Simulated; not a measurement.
# Ba2CoO6W, r2SCAN: a self-consistent calculation at fixed positions

Program: an electronic-structure code (development build), plane waves with its own PAW datasets. The cell is strained, with displaced atoms. It was generated, and needn't be a real material.

## Input

Lengths are in Å, energies in eV and positions fractional. Keys for the starting density, mixing and convergence are left out.

```yaml
crystal:
  lattice:
    - [-0.046886, 4.010664, 4.096603]
    - [4.337976, 0.002105, 4.047612]
    - [4.296612, 3.920309, 0.043468]
  atoms:
    - { symbol: Ba, position: [0.277464, 0.242054, 0.211501] }
    - { symbol: Ba, position: [0.747097, 0.711009, 0.764503] }
    - { symbol: Co, position: [0.003801, 0.99784, 0.976649] }
    - { symbol: O, position: [0.773793, 0.200825, 0.269408] }
    - { symbol: O, position: [0.289852, 0.706986, 0.271619] }
    - { symbol: O, position: [0.269272, 0.760237, 0.736186] }
    - { symbol: O, position: [0.763447, 0.245465, 0.785703] }
    - { symbol: O, position: [0.257775, 0.281909, 0.72936] }
    - { symbol: O, position: [0.761119, 0.750087, 0.30254] }
    - { symbol: W, position: [0.518936, 0.497077, 0.473447] }
kpoints:
  mp_grid: { grid: [4, 4, 4], shift: [0.0, 0.5, 0.0] }
magnetization:
  spin_polarized: false
scf:
  occupations: { method: fermi_dirac }
  lower_state_search: "off"
hamiltonian:
  pseudopotentials: { kind: paw }
  xc: r2scan
basis:
  ecutwfc: 500
```

## Result

- Free energy: -30875.2931 eV per cell, -3087.5293 eV per atom (its zero depends on the PAW datasets)
- Energy extrapolated to zero smearing: -30875.2178 eV per cell
- Valence electrons: 87
- k-points at the start of the run: 32
- Spin: not polarised

Electrons near each atom are the smooth valence density's integral over a sphere (radii in Å: Ba 1.40, Co 1.39, O 0.95, W 1.40). The spheres may overlap, only waves up to 11 Å⁻¹ are summed, and the values aren't ionic charges.

| Atom | Electrons |
|---|---|
| Ba 1 | 7.39 |
| Ba 2 | 7.43 |
| Co 3 | 17.01 |
| O 4 | 5.63 |
| O 5 | 5.86 |
| O 6 | 5.64 |
| O 7 | 5.76 |
| O 8 | 5.72 |
| O 9 | 5.68 |
| W 10 | 13.05 |

Long-wave Fourier components of the smooth valence density, as its integral over the cell times exp(-iG·r), in electrons:

| h k l | d, Å | Re | Im |
|---|---|---|---|
| 1 0 0 | 4.818 | 2.71 | 1.18 |
| 1 1 1 | 4.748 | 7.79 | 0.90 |
| 0 1 0 | 4.737 | 2.94 | -0.06 |
| 0 0 1 | 4.676 | 3.37 | 0.95 |
| 0 1 1 | 4.340 | 22.7 | -2.00 |
| 1 1 0 | 4.050 | 23.3 | -0.47 |
| 1 0 1 | 3.963 | 23.1 | 2.55 |
| 1 0 -1 | 2.962 | 16.5 | -4.25 |
| 1 2 1 | 2.959 | 17.2 | 6.34 |
| 1 -1 0 | 2.958 | 17.9 | 2.46 |
| 1 1 2 | 2.896 | 15.3 | 7.22 |
| 2 1 1 | 2.866 | 17.3 | 5.94 |
| 0 1 -1 | 2.800 | 16.1 | -3.83 |
| 1 -1 -1 | 2.600 | 2.74 | -0.20 |

This state isn't known to be the ground state.
